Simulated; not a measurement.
# PrH2, PBEsol with spin-orbit coupling: a self-consistent calculation at fixed positions

Program: an electronic-structure code (development build), plane waves with its own PAW datasets. The cell is strained, with displaced atoms. It was generated, and needn't be a real material.

## Input

Lengths are in Å, energies in eV and positions fractional. Keys for the starting density, mixing and convergence are left out.

```yaml
crystal:
  lattice:
    - [0.023327, 2.779983, 2.7742]
    - [2.850137, -0.037464, 2.834991]
    - [2.810969, 2.801606, 0.001705]
  atoms:
    - { symbol: Pr, position: [0.983547, 0.979447, 0.036177], spin: 2, spin_axis: [0.70829, 0.70593, 0.00043] }
    - { symbol: H, position: [0.193398, 0.274324, 0.257495] }
    - { symbol: H, position: [0.721997, 0.805597, 0.742974] }
kpoints:
  mp_grid: { grid: [6, 6, 6], shift: [0.0, 0.5, 0.0] }
magnetization:
  noncollinear: true
  spin_orbit: true
scf:
  occupations: { method: fermi_dirac }
hamiltonian:
  pseudopotentials: { kind: paw_fr }
  xc: pbesol
basis:
  ecutwfc: 420
```

## Result

- Free energy: -6880.8395 eV per cell, -2293.6132 eV per atom (its zero depends on the PAW datasets)
- Energy extrapolated to zero smearing: -6880.7209 eV per cell
- Valence electrons: 15
- k-points at the start of the run: 216
- Spin: spinor wavefunctions
- Total spin moment of the cell: about (1.7, 1.6, 0.0) μB

Electrons near each atom are the smooth valence density's integral over a sphere (radii in Å: Pr 1.40, H 0.66). The spheres may overlap, only waves up to 11 Å⁻¹ are summed, and the values aren't ionic charges. The spin moments are the program's own, under a smooth weight round each atom that overlaps its neighbours', so an atom can show some of a neighbour's spin and they needn't add up to the total.

| Atom | Electrons | Spin moment (x, y, z), μB |
|---|---|---|
| Pr 1 | 10.38 | 1.39, 1.35, 0.04 |
| H 2 | 0.65 | 0.06, 0.06, 0.00 |
| H 3 | 0.65 | 0.07, 0.07, 0.00 |

Long-wave Fourier components of the smooth valence density, as the integral over the cell of the density times exp(-iG·r), in electrons:

| h k l | d, Å | Re | Im |
|---|---|---|---|
| 0 1 0 | 3.298 | 6.44 | 0.77 |
| 1 1 1 | 3.240 | 5.96 | 0.03 |
| 0 0 1 | 3.238 | 5.96 | -1.39 |
| 1 0 0 | 3.204 | 6.22 | 0.67 |
| 0 1 1 | 2.818 | 3.75 | -0.14 |
| 1 0 1 | 2.809 | 3.72 | -1.03 |
| 1 1 0 | 2.803 | 3.58 | 1.17 |
| 1 2 1 | 2.010 | 3.41 | 0.13 |
| 0 1 -1 | 2.005 | 3.27 | 0.66 |
| 1 -1 0 | 1.995 | 3.30 | 0.39 |
| 1 1 2 | 1.984 | 3.30 | -0.53 |
| 1 0 -1 | 1.966 | 3.11 | 1.01 |
| 2 1 1 | 1.964 | 3.20 | 0.50 |
| 0 2 1 | 1.714 | 1.30 | 0.08 |

This state isn't known to be the ground state. An open f shell has many self-consistent states, and a run often ends in a higher one.
